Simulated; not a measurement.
# C2H5, r2SCAN: a self-consistent calculation at fixed positions

Program: an electronic-structure code (development build), plane waves with its own PAW datasets. The system is an isolated atom, molecule or cluster in a periodic box.

## Input

Lengths are in Å, energies in eV and positions fractional. Keys for the starting density, mixing and convergence are left out.

```yaml
crystal:
  lattice:
    - [10.335329, 0.0, 0.0]
    - [0.0, 9.508324, 0.0]
    - [0.0, 0.0, 10.752651]
  atoms:
    - { symbol: C, position: [0.571660667, 0.50358141, 0.527217234], spin: 1.0 }
    - { symbol: C, position: [0.439269787, 0.494267156, 0.454529542], spin: 0.0 }
    - { symbol: H, position: [0.621533441, 0.415194627, 0.513024007], spin: 0.0 }
    - { symbol: H, position: [0.555325188, 0.533414632, 0.624028744], spin: 0.0 }
    - { symbol: H, position: [0.45335007, 0.448212462, 0.375971256], spin: 0.0 }
    - { symbol: H, position: [0.378466559, 0.424045828, 0.516876519], spin: 0.0 }
    - { symbol: H, position: [0.394486169, 0.584805373, 0.461090029], spin: 0.0 }
kpoints:
  mp_grid: { grid: [1, 1, 1], shift: [0.0, 0.0, 0.0] }
magnetization:
  spin_polarized: true
scf:
  occupations: { method: fermi_dirac }
hamiltonian:
  pseudopotentials: { kind: paw }
  xc: r2scan
basis:
  ecutwfc: 500
```

## Result

- Free energy: -581.4164 eV per cell, -83.0595 eV per atom (its zero depends on the PAW datasets)
- Energy extrapolated to zero smearing: -581.4164 eV per cell
- Valence electrons: 13
- k-points at the start of the run: 1
- Spin: collinear
- Total spin moment of the cell: about 1.0 μB

Electrons near each atom are the smooth valence density's integral over a sphere (radii in Å: C 1.06, H 0.66). The spheres may overlap, only waves up to 11 Å⁻¹ are summed, and the values aren't ionic charges. The spin moments are the program's own, from other spheres that don't overlap.

| Atom | Electrons | Spin moment, μB |
|---|---|---|
| C 1 | 4.27 | 0.15 |
| C 2 | 4.79 | 0.00 |
| H 3 | 1.01 | 0.00 |
| H 4 | 0.88 | 0.00 |
| H 5 | 1.06 | 0.00 |
| H 6 | 0.82 | 0.03 |
| H 7 | 1.03 | 0.01 |

Long-wave Fourier components of the smooth valence density, as its integral over the cell times exp(-iG·r), in electrons:

| h k l | d, Å | Re | Im |
|---|---|---|---|
| 0 0 1 | 10.753 | -11.7 | -0.49 |
| 1 0 0 | 10.335 | -10.9 | -0.25 |
| 0 1 0 | 9.508 | -11.9 | -0.54 |
| 1 0 1 | 7.451 | 8.62 | 0.69 |
| 1 0 -1 | 7.451 | 11.0 | -0.26 |
| 0 1 1 | 7.123 | 10.6 | 0.96 |
| 0 1 -1 | 7.123 | 10.9 | 0.06 |
| 1 1 0 | 6.997 | 10.1 | 0.59 |
| 1 -1 0 | 6.997 | 10.1 | -0.20 |
| 1 1 1 | 5.865 | -7.82 | -0.99 |
| 1 1 -1 | 5.865 | -10.4 | -0.06 |
| 1 -1 1 | 5.865 | -8.06 | -0.18 |
| 1 -1 -1 | 5.865 | -9.92 | 0.58 |
| 0 0 2 | 5.376 | 8.60 | 0.81 |

This state isn't known to be the ground state.
